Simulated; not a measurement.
# BaMg2Li2As2, LDA: a self-consistent calculation at fixed positions

Program: an electronic-structure code (development build), plane waves with its own PAW datasets. The cell is a known structure type with other elements put in, at an estimated volume. It was generated, and needn't be a real material.

## Input

Lengths are in Å, energies in eV and positions fractional. Keys for the starting density, mixing and convergence are left out.

```yaml
crystal:
  lattice:
    - [4.63017, 0.0, 0.0]
    - [-2.315085, 4.009845, 0.0]
    - [0.0, -2.673227, 8.757151]
  atoms:
    - { symbol: Ba, position: [0.0, 0.0, 0.0] }
    - { symbol: Mg, position: [0.86435, 0.7287, 0.59305] }
    - { symbol: Mg, position: [0.13565, 0.2713, 0.40695] }
    - { symbol: Li, position: [0.4296, 0.8592, 0.2888] }
    - { symbol: Li, position: [0.5704, 0.1408, 0.7112] }
    - { symbol: As, position: [0.75706, 0.51412, 0.27118] }
    - { symbol: As, position: [0.24294, 0.48588, 0.72882] }
kpoints:
  mp_grid: { grid: [5, 5, 2], shift: [0.0, 0.0, 0.5] }
magnetization:
  spin_polarized: false
scf:
  occupations: { method: fermi_dirac }
  lower_state_search: "off"
hamiltonian:
  pseudopotentials: { kind: paw }
  xc: lda
basis:
  ecutwfc: 420
```

## Result

- Free energy: -19537.7223 eV per cell, -2791.1032 eV per atom (its zero depends on the PAW datasets)
- Energy extrapolated to zero smearing: -19537.6604 eV per cell
- Valence electrons: 66
- k-points at the start of the run: 15
- Spin: not polarised

Electrons near each atom are the smooth valence density's integral over a sphere (radii in Å: Ba 1.40, Mg 1.40, Li 1.40, As 1.40). The spheres may overlap, only waves up to 11 Å⁻¹ are summed, and the values aren't ionic charges.

| Atom | Electrons |
|---|---|
| Ba 1 | 7.37 |
| Mg 2 | 8.90 |
| Mg 3 | 8.90 |
| Li 4 | 2.76 |
| Li 5 | 2.76 |
| As 6 | 14.03 |
| As 7 | 14.03 |

Long-wave Fourier components of the smooth valence density, as its integral over the cell times exp(-iG·r), in electrons:

| h k l | d, Å | Re | Im |
|---|---|---|---|
| 0 0 1 | 8.757 | -12.2 | 0.00 |
| 0 0 2 | 4.379 | -15.6 | 0.00 |
| 0 1 -1 | 3.964 | 12.7 | 0.00 |
| 1 0 0 | 3.964 | 12.7 | 0.00 |
| 1 -1 0 | 3.964 | 12.7 | 0.00 |
| 0 1 0 | 3.835 | -17.6 | 0.00 |
| 1 0 -1 | 3.835 | -17.6 | 0.00 |
| 1 -1 1 | 3.835 | -17.6 | 0.00 |
| 0 1 -2 | 3.422 | 10.7 | 0.00 |
| 1 0 1 | 3.422 | 10.7 | 0.00 |
| 1 -1 -1 | 3.422 | 10.7 | 0.00 |
| 0 1 1 | 3.188 | 4.35 | 0.00 |
| 1 0 -2 | 3.188 | 4.35 | 0.00 |
| 1 -1 2 | 3.188 | 4.35 | 0.00 |

This state isn't known to be the ground state.
